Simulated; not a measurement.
# Si2Ru2La, a composed functional: a self-consistent calculation at fixed positions

Program: an electronic-structure code (development build), plane waves with its own PAW datasets. The cell is a known structure type with other elements put in, at an estimated volume. It was generated, and needn't be a real material.

## Input

Lengths are in Å, energies in eV and positions fractional. Keys for the starting density, mixing and convergence are left out.

```yaml
crystal:
  lattice:
    - [0.0, 4.21343243, 0.0]
    - [4.21343243, 0.0, 0.0]
    - [2.10671571, 2.10671571, -4.94821733]
  atoms:
    - { symbol: Si, position: [0.3664, 0.3664, 0.2672] }
    - { symbol: Si, position: [0.6336, 0.6336, 0.7328] }
    - { symbol: Ru, position: [0.75, 0.25, 0.5], spin: 2.0 }
    - { symbol: Ru, position: [0.25, 0.75, 0.5], spin: -2.0 }
    - { symbol: La, position: [0.0, 0.0, 0.0] }
kpoints:
  mp_grid: { grid: [3, 3, 2], shift: [0, 0, 0] }
magnetization:
  spin_polarized: true
scf:
  occupations: { method: gaussian, width: 0.0183 }
hamiltonian:
  pseudopotentials: { kind: paw }
  xc:
    exchange: pbe
    correlation: pbe
    exx: { coeff: 0.444, omega: 0.224 }
basis:
  ecutwfc: 420
```

## Result

The hybrid ran on the mesh above. Its free energy and density were then corrected to a 5×5×4 mesh, by adding the change that a PBE run showed between the two meshes.

- Free energy: -19300.4062 eV per cell, -3860.0812 eV per atom (its zero depends on the PAW datasets)
- Valence electrons: 51
- k-points at the start of the run: 8
- Spin: collinear
- Total spin moment of the cell: about 0.0 μB

Electrons near each atom are the smooth valence density's integral over a sphere (radii in Å: Si 1.40, Ru 1.40, La 1.40). The spheres may overlap, only waves up to 11 Å⁻¹ are summed, and the values aren't ionic charges. The spin moments are the program's own, from other spheres that don't overlap.

| Atom | Electrons | Spin moment, μB |
|---|---|---|
| Si 1 | 3.85 | 0.01 |
| Si 2 | 3.85 | 0.01 |
| Ru 3 | 15.48 | 0.02 |
| Ru 4 | 15.48 | 0.02 |
| La 5 | 8.16 | 0.01 |

Long-wave Fourier components of the smooth valence density, as its integral over the cell times exp(-iG·r), in electrons:

| h k l | d, Å | Re | Im |
|---|---|---|---|
| 0 0 1 | 4.948 | -19.8 | 0.00 |
| 0 1 1 | 3.877 | 3.23 | 0.00 |
| 1 0 1 | 3.877 | 3.23 | 0.00 |
| 0 1 0 | 3.877 | 3.24 | 0.00 |
| 1 0 0 | 3.877 | 3.24 | 0.00 |
| 1 1 1 | 2.979 | -13.3 | 0.00 |
| 1 -1 0 | 2.979 | -13.3 | 0.00 |
| 0 1 2 | 2.597 | 4.01 | 0.00 |
| 0 1 -1 | 2.597 | 4.03 | 0.00 |
| 1 0 2 | 2.597 | 4.01 | 0.00 |
| 1 0 -1 | 2.597 | 4.03 | 0.00 |
| 1 -1 1 | 2.552 | 19.0 | 0.00 |
| 1 -1 -1 | 2.552 | 19.0 | 0.00 |
| 1 1 0 | 2.552 | 19.0 | 0.00 |

This state isn't known to be the ground state.
